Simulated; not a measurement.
# Ba2Br4Rb2, r2SCAN: a self-consistent calculation at fixed positions

Program: an electronic-structure code (development build), plane waves with its own PAW datasets. The cell is a known structure type with other elements put in, at an estimated volume. It was generated, and needn't be a real material.

## Input

Lengths are in Å, energies in eV and positions fractional. Keys for the starting density, mixing and convergence are left out.

```yaml
crystal:
  lattice:
    - [0.0, 4.61458, 0.0]
    - [7.994094, -2.30729, 0.0]
    - [0.0, 0.0, -8.093492]
  atoms:
    - { symbol: Ba, position: [0.1029, 0.2058, 0.25] }
    - { symbol: Ba, position: [0.8971, 0.7942, 0.75] }
    - { symbol: Br, position: [0.0, 0.0, 0.0] }
    - { symbol: Br, position: [0.0, 0.0, 0.5] }
    - { symbol: Br, position: [0.3038, 0.6076, 0.75] }
    - { symbol: Br, position: [0.6962, 0.3924, 0.25] }
    - { symbol: Rb, position: [0.6271, 0.2542, 0.75] }
    - { symbol: Rb, position: [0.3729, 0.7458, 0.25] }
kpoints:
  mp_grid: { grid: [4, 3, 3], shift: [0.5, 0.0, 0.0] }
magnetization:
  spin_polarized: false
scf:
  occupations: { method: fermi_dirac }
  lower_state_search: "off"
hamiltonian:
  pseudopotentials: { kind: paw }
  xc: r2scan
basis:
  ecutwfc: 500
```

## Result

- Free energy: -29663.9635 eV per cell, -3707.9954 eV per atom (its zero depends on the PAW datasets)
- Energy extrapolated to zero smearing: -29663.8675 eV per cell
- Valence electrons: 66
- k-points at the start of the run: 12
- Spin: not polarised

Electrons near each atom are the smooth valence density's integral over a sphere (radii in Å: Ba 1.40, Br 1.40, Rb 1.40). The spheres may overlap, only waves up to 11 Å⁻¹ are summed, and the values aren't ionic charges.

| Atom | Electrons |
|---|---|
| Ba 1 | 7.71 |
| Ba 2 | 7.71 |
| Br 3 | 6.37 |
| Br 4 | 6.37 |
| Br 5 | 6.26 |
| Br 6 | 6.26 |
| Rb 7 | 7.46 |
| Rb 8 | 7.46 |

Long-wave Fourier components of the smooth valence density, as its integral over the cell times exp(-iG·r), in electrons:

| h k l | d, Å | Re | Im |
|---|---|---|---|
| 0 1 0 | 7.994 | 6.95 | 0.00 |
| 0 1 1 | 5.688 | -6.92 | 0.00 |
| 0 1 -1 | 5.688 | 6.92 | 0.00 |
| 1 0 0 | 4.434 | 7.24 | 0.00 |
| 1 -1 0 | 4.434 | 7.24 | 0.00 |
| 0 0 2 | 4.047 | -22.0 | 0.00 |
| 0 2 0 | 3.997 | -9.35 | 0.00 |
| 1 0 1 | 3.888 | -5.93 | 0.00 |
| 1 0 -1 | 3.888 | 5.93 | 0.00 |
| 1 -1 1 | 3.888 | 5.92 | 0.00 |
| 1 -1 -1 | 3.888 | -5.92 | 0.00 |
| 0 1 2 | 3.611 | 11.5 | 0.00 |
| 0 1 -2 | 3.611 | 11.5 | 0.00 |
| 0 2 1 | 3.584 | 2.04 | 0.00 |

This state isn't known to be the ground state.
